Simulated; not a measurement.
# U2, r2SCAN: a self-consistent calculation at fixed positions

Program: an electronic-structure code (development build), plane waves with its own PAW datasets. The cell is a known structure type with other elements put in, at an estimated volume. It was generated, and needn't be a real material.

## Input

Lengths are in Å, energies in eV and positions fractional. Keys for the starting density, mixing and convergence are left out.

```yaml
crystal:
  lattice:
    - [1.872407, 3.243099, 0.0]
    - [-1.872407, 3.243099, 0.0]
    - [0.0, 0.0, 6.083071]
  atoms:
    - { symbol: U, position: [0.33333, 0.33334, 0.25] }
    - { symbol: U, position: [0.66666, 0.66667, 0.75] }
kpoints:
  mp_grid: { grid: [6, 6, 3], shift: [0.0, 0.0, 0.5] }
magnetization:
  spin_polarized: false
scf:
  occupations: { method: cold, width: 0.1505 }
  lower_state_search: standard
hamiltonian:
  pseudopotentials: { kind: paw }
  xc: r2scan
basis:
  ecutwfc: 500
```

## Result

- Free energy: -28193.8580 eV per cell, -14096.9290 eV per atom (its zero depends on the PAW datasets)
- Energy extrapolated to zero smearing: -28193.8550 eV per cell
- Valence electrons: 28
- k-points at the start of the run: 14
- Spin: not polarised

Electrons near each atom are the smooth valence density's integral over a sphere (radii in Å: U 1.40). The spheres may overlap, only waves up to 11 Å⁻¹ are summed, and the values aren't ionic charges.

| Atom | Electrons |
|---|---|
| U 1 | 10.71 |
| U 2 | 10.71 |

Long-wave Fourier components of the smooth valence density, as the integral over the cell of the density times exp(-iG·r), in electrons:

| h k l | d, Å | Re | Im |
|---|---|---|---|
| 0 1 0 | 3.243 | -6.05 | 0.00 |
| 1 1 0 | 3.243 | -6.05 | 0.00 |
| 1 0 0 | 3.243 | -6.05 | 0.00 |
| 0 0 2 | 3.042 | -10.9 | 0.00 |
| 0 1 1 | 2.862 | -8.50 | 0.00 |
| 0 1 -1 | 2.862 | 8.50 | 0.00 |
| 1 0 1 | 2.862 | -8.50 | 0.00 |
| 1 0 -1 | 2.862 | 8.50 | 0.00 |
| 1 1 1 | 2.862 | 8.50 | 0.00 |
| 1 1 -1 | 2.862 | -8.50 | 0.00 |
| 0 1 2 | 2.219 | 2.93 | 0.00 |
| 0 1 -2 | 2.219 | 2.93 | 0.00 |
| 1 1 2 | 2.219 | 2.93 | 0.00 |
| 1 1 -2 | 2.219 | 2.93 | 0.00 |

This state isn't known to be the ground state.
